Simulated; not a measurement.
# C2Cl2O4Pb2, PBE: a self-consistent calculation at fixed positions

Program: an electronic-structure code (development build), plane waves with its own PAW datasets. The cell is a slab in vacuum. It was generated, and needn't be a real material.

## Input

Lengths are in Å, energies in eV and positions fractional. Keys for the starting density, mixing and convergence are left out.

```yaml
crystal:
  lattice:
    - [9.371683, 0.0, 0.0]
    - [-0.203653, 5.743158, 0.0]
    - [0.0, 0.0, 16.59050159]
  atoms:
    - { symbol: C, position: [0.527277, 0.248761, 0.53759288] }
    - { symbol: C, position: [0.523052, 0.015606, 0.53235352] }
    - { symbol: Cl, position: [0.870773, 0.133544, 0.45381648] }
    - { symbol: Cl, position: [0.127649, 0.679384, 0.44415507] }
    - { symbol: O, position: [0.636368, 0.375864, 0.55584493] }
    - { symbol: O, position: [0.415754, 0.401619, 0.51709991] }
    - { symbol: O, position: [0.404892, 0.897795, 0.51475099] }
    - { symbol: O, position: [0.635374, 0.91923, 0.55403463] }
    - { symbol: Pb, position: [0.784585, 0.623026, 0.44660841] }
    - { symbol: Pb, position: [0.223749, 0.162808, 0.444289] }
kpoints:
  mp_grid: { grid: [2, 3, 1], shift: [0.0, 0.0, 0.0] }
magnetization:
  spin_polarized: false
scf:
  occupations: { method: fermi_dirac }
hamiltonian:
  pseudopotentials: { kind: paw }
  xc: pbe
basis:
  ecutwfc: 420
```

## Result

- Free energy: -28741.0574 eV per cell, -2874.1057 eV per atom (its zero depends on the PAW datasets)
- Energy extrapolated to zero smearing: -28741.0528 eV per cell
- Valence electrons: 74
- k-points at the start of the run: 4
- Spin: not polarised

Electrons near each atom are the smooth valence density's integral over a sphere (radii in Å: C 1.06, Cl 1.28, O 0.95, Pb 1.40). The spheres may overlap, only waves up to 11 Å⁻¹ are summed, and the values aren't ionic charges.

| Atom | Electrons |
|---|---|
| C 1 | 5.29 |
| C 2 | 5.73 |
| Cl 3 | 6.14 |
| Cl 4 | 6.14 |
| O 5 | 5.87 |
| O 6 | 5.65 |
| O 7 | 5.82 |
| O 8 | 5.89 |
| Pb 9 | 11.63 |
| Pb 10 | 11.71 |

Long-wave Fourier components of the smooth valence density, as its integral over the cell times exp(-iG·r), in electrons:

| h k l | d, Å | Re | Im |
|---|---|---|---|
| 0 0 1 | 16.590 | -69.3 | -6.26 |
| 1 0 0 | 9.366 | -11.0 | 3.59 |
| 0 0 2 | 8.295 | 56.7 | 10.5 |
| 1 0 1 | 8.156 | 7.88 | -12.9 |
| 1 0 -1 | 8.156 | 14.2 | 6.50 |
| 1 0 2 | 6.210 | -5.58 | 19.4 |
| 1 0 -2 | 6.210 | -16.8 | -15.5 |
| 0 1 0 | 5.743 | 3.34 | -5.43 |
| 0 0 3 | 5.530 | -39.5 | -11.7 |
| 0 1 1 | 5.427 | -2.14 | 6.30 |
| 0 1 -1 | 5.427 | -4.38 | 4.02 |
| 1 -1 0 | 4.975 | 4.38 | -12.0 |
| 1 1 0 | 4.820 | -10.5 | -2.50 |
| 1 -1 1 | 4.766 | -6.40 | 6.85 |

This state isn't known to be the ground state.
